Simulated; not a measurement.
# LuNi, PBEsol: a self-consistent calculation at fixed positions

Program: an electronic-structure code (development build), plane waves with its own PAW datasets. The cell is a known structure type with other elements put in, then strained and with its atoms displaced. It was generated, and needn't be a real material.

## Input

Lengths are in Å, energies in eV and positions fractional. Keys for the starting density, mixing and convergence are left out.

```yaml
crystal:
  lattice:
    - [3.407358, 0.008291, -0.039354]
    - [0.008291, 3.395539, -0.10606]
    - [-0.039354, -0.10606, 3.514574]
  atoms:
    - { symbol: Lu, position: [0.086999, 0.074796, 0.057868] }
    - { symbol: Ni, position: [0.438309, 0.496537, 0.507125] }
kpoints:
  mp_grid: { grid: [5, 5, 5], shift: [0.5, 0.5, 0.5] }
magnetization:
  spin_polarized: false
scf:
  occupations: { method: fermi_dirac }
  lower_state_search: "off"
hamiltonian:
  pseudopotentials: { kind: paw }
  xc: pbesol
basis:
  ecutwfc: 420
```

## Result

- Free energy: -20416.6590 eV per cell, -10208.3295 eV per atom (its zero depends on the PAW datasets)
- Energy extrapolated to zero smearing: -20416.6499 eV per cell
- Valence electrons: 43
- k-points at the start of the run: 63
- Spin: not polarised

Electrons near each atom are the smooth valence density's integral over a sphere (radii in Å: Lu 1.40, Ni 1.38). The spheres may overlap, only waves up to 11 Å⁻¹ are summed, and the values aren't ionic charges.

| Atom | Electrons |
|---|---|
| Lu 1 | 22.98 |
| Ni 2 | 17.57 |

Long-wave Fourier components of the smooth valence density, as its integral over the cell times exp(-iG·r), in electrons:

| h k l | d, Å | Re | Im |
|---|---|---|---|
| 0 0 1 | 3.509 | 2.81 | -6.01 |
| 1 0 0 | 3.407 | 2.37 | -15.1 |
| 0 1 0 | 3.391 | 1.93 | -8.66 |
| 0 1 -1 | 2.517 | 27.5 | -0.81 |
| 1 0 -1 | 2.472 | 25.9 | 2.36 |
| 1 0 1 | 2.417 | 20.4 | -7.63 |
| 1 1 0 | 2.408 | 18.7 | -7.76 |
| 1 -1 0 | 2.399 | 25.9 | 3.15 |
| 0 1 1 | 2.367 | 21.6 | -11.0 |
| 1 1 -1 | 2.043 | 0.73 | -12.5 |
| 1 -1 1 | 2.006 | 1.54 | -8.69 |
| 1 -1 -1 | 1.955 | 2.43 | -0.60 |
| 1 1 1 | 1.933 | -7.06 | -15.5 |
| 0 0 2 | 1.754 | 17.3 | -7.97 |

This state isn't known to be the ground state.
